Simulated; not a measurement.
# Si2Ba, PBEsol: a self-consistent calculation at fixed positions

Program: an electronic-structure code (development build), plane waves with its own PAW datasets. The cell is a known structure type with other elements put in, then strained and with its atoms displaced. It was generated, and needn't be a real material.

## Input

Lengths are in Å, energies in eV and positions fractional. Keys for the starting density, mixing and convergence are left out.

```yaml
crystal:
  lattice:
    - [4.111045, 0.056946, -0.028099]
    - [-2.006206, 3.407294, 0.086402]
    - [-0.0321, 0.095441, 4.572864]
  atoms:
    - { symbol: Si, position: [0.327803, 0.647569, 0.490949] }
    - { symbol: Si, position: [0.660518, 0.326818, 0.516567] }
    - { symbol: Ba, position: [0.007338, 0.006992, 0.00406] }
kpoints:
  mp_grid: { grid: [5, 5, 4], shift: [0.0, 0.0, 0.5] }
magnetization:
  spin_polarized: false
scf:
  occupations: { method: fermi_dirac, width: 0.1007 }
  lower_state_search: "off"
hamiltonian:
  pseudopotentials: { kind: paw }
  xc: pbesol
basis:
  ecutwfc: 420
```

## Result

- Free energy: -7106.5794 eV per cell, -2368.8598 eV per atom (its zero depends on the PAW datasets)
- Energy extrapolated to zero smearing: -7106.5587 eV per cell
- Valence electrons: 18
- k-points at the start of the run: 50
- Spin: not polarised

Electrons near each atom are the smooth valence density's integral over a sphere (radii in Å: Si 1.40, Ba 1.40). The spheres may overlap, only waves up to 11 Å⁻¹ are summed, and the values aren't ionic charges.

| Atom | Electrons |
|---|---|
| Si 1 | 3.59 |
| Si 2 | 3.59 |
| Ba 3 | 7.53 |

Long-wave Fourier components of the smooth valence density, as its integral over the cell times exp(-iG·r), in electrons:

| h k l | d, Å | Re | Im |
|---|---|---|---|
| 0 0 1 | 4.569 | 1.45 | -0.05 |
| 1 0 0 | 3.571 | 2.87 | -0.27 |
| 1 -1 0 | 3.482 | 2.92 | 0.05 |
| 0 1 0 | 3.433 | 2.64 | -0.32 |
| 1 0 1 | 2.826 | 3.79 | -0.20 |
| 1 -1 -1 | 2.816 | 3.68 | 0.05 |
| 0 1 1 | 2.802 | 4.05 | -0.14 |
| 1 0 -1 | 2.801 | 3.98 | 0.00 |
| 1 -1 1 | 2.725 | 3.63 | -0.14 |
| 0 1 -1 | 2.690 | 3.38 | 0.03 |
| 0 0 2 | 2.285 | 2.12 | -0.11 |
| 2 -1 0 | 2.055 | 1.22 | -0.05 |
| 1 1 0 | 2.024 | 1.07 | -0.08 |
| 1 -2 0 | 1.975 | 0.83 | 0.04 |

This state isn't known to be the ground state.
